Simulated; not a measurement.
# AgLuO4Ru2, r2SCAN with spin-orbit coupling: a self-consistent calculation at fixed positions

Program: an electronic-structure code (development build), plane waves with its own PAW datasets. The cell is a known structure type with other elements put in, at an estimated volume. It was generated, and needn't be a real material.

## Input

Lengths are in Å, energies in eV and positions fractional. Keys for the starting density, mixing and convergence are left out.

```yaml
crystal:
  lattice:
    - [3.345092, 0.0, 0.0]
    - [0.0, 3.345092, 0.0]
    - [0.0, 0.0, 7.748517]
  atoms:
    - { symbol: Ag, position: [0.0, 0.0, 0.5] }
    - { symbol: Lu, position: [0.0, 0.0, 0.0] }
    - { symbol: O, position: [0.5, 0.0, 0.848] }
    - { symbol: O, position: [0.0, 0.5, 0.848] }
    - { symbol: O, position: [0.5, 0.0, 0.152] }
    - { symbol: O, position: [0.0, 0.5, 0.152] }
    - { symbol: Ru, position: [0.5, 0.5, 0.7193], spin: 2, spin_axis: [0.0, 0.0, 1.0] }
    - { symbol: Ru, position: [0.5, 0.5, 0.2807], spin: 2, spin_axis: [0.0, 0.0, 1.0] }
kpoints:
  mp_grid: { grid: [5, 5, 3], shift: [0.5, 0.5, 0.5] }
magnetization:
  noncollinear: true
  spin_orbit: true
scf:
  occupations: { method: fermi_dirac }
hamiltonian:
  pseudopotentials: { kind: paw_fr }
  xc: r2scan
basis:
  ecutwfc: 500
```

## Result

- Free energy: -36354.7580 eV per cell, -4544.3448 eV per atom (its zero depends on the PAW datasets)
- Energy extrapolated to zero smearing: -36354.6965 eV per cell
- Valence electrons: 100
- k-points at the start of the run: 12
- Spin: spinor wavefunctions, with every site's spin moment under 0.01 μB

Electrons near each atom are the smooth valence density's integral over a sphere (radii in Å: Ag 1.40, Lu 1.40, O 0.95, Ru 1.40). The spheres may overlap, only waves up to 11 Å⁻¹ are summed, and the values aren't ionic charges.

| Atom | Electrons |
|---|---|
| Ag 1 | 18.11 |
| Lu 2 | 24.35 |
| O 3 | 5.96 |
| O 4 | 5.96 |
| O 5 | 5.96 |
| O 6 | 5.96 |
| Ru 7 | 15.68 |
| Ru 8 | 15.68 |

Long-wave Fourier components of the smooth valence density, as its integral over the cell times exp(-iG·r), in electrons:

| h k l | d, Å | Re | Im |
|---|---|---|---|
| 0 0 1 | 7.748 | 13.2 | 0.00 |
| 0 0 2 | 3.874 | 6.35 | 0.00 |
| 0 1 0 | 3.345 | 11.1 | 0.00 |
| 1 0 0 | 3.345 | 11.1 | 0.00 |
| 0 1 1 | 3.071 | 8.58 | 0.00 |
| 0 1 -1 | 3.071 | 8.58 | 0.00 |
| 1 0 1 | 3.071 | 8.58 | 0.00 |
| 1 0 -1 | 3.071 | 8.58 | 0.00 |
| 0 0 3 | 2.583 | -2.16 | 0.00 |
| 0 1 2 | 2.532 | 41.4 | 0.00 |
| 0 1 -2 | 2.532 | 41.4 | 0.00 |
| 1 0 2 | 2.532 | 41.4 | 0.00 |
| 1 0 -2 | 2.532 | 41.4 | 0.00 |
| 1 1 0 | 2.365 | 25.0 | 0.00 |

This state isn't known to be the ground state.
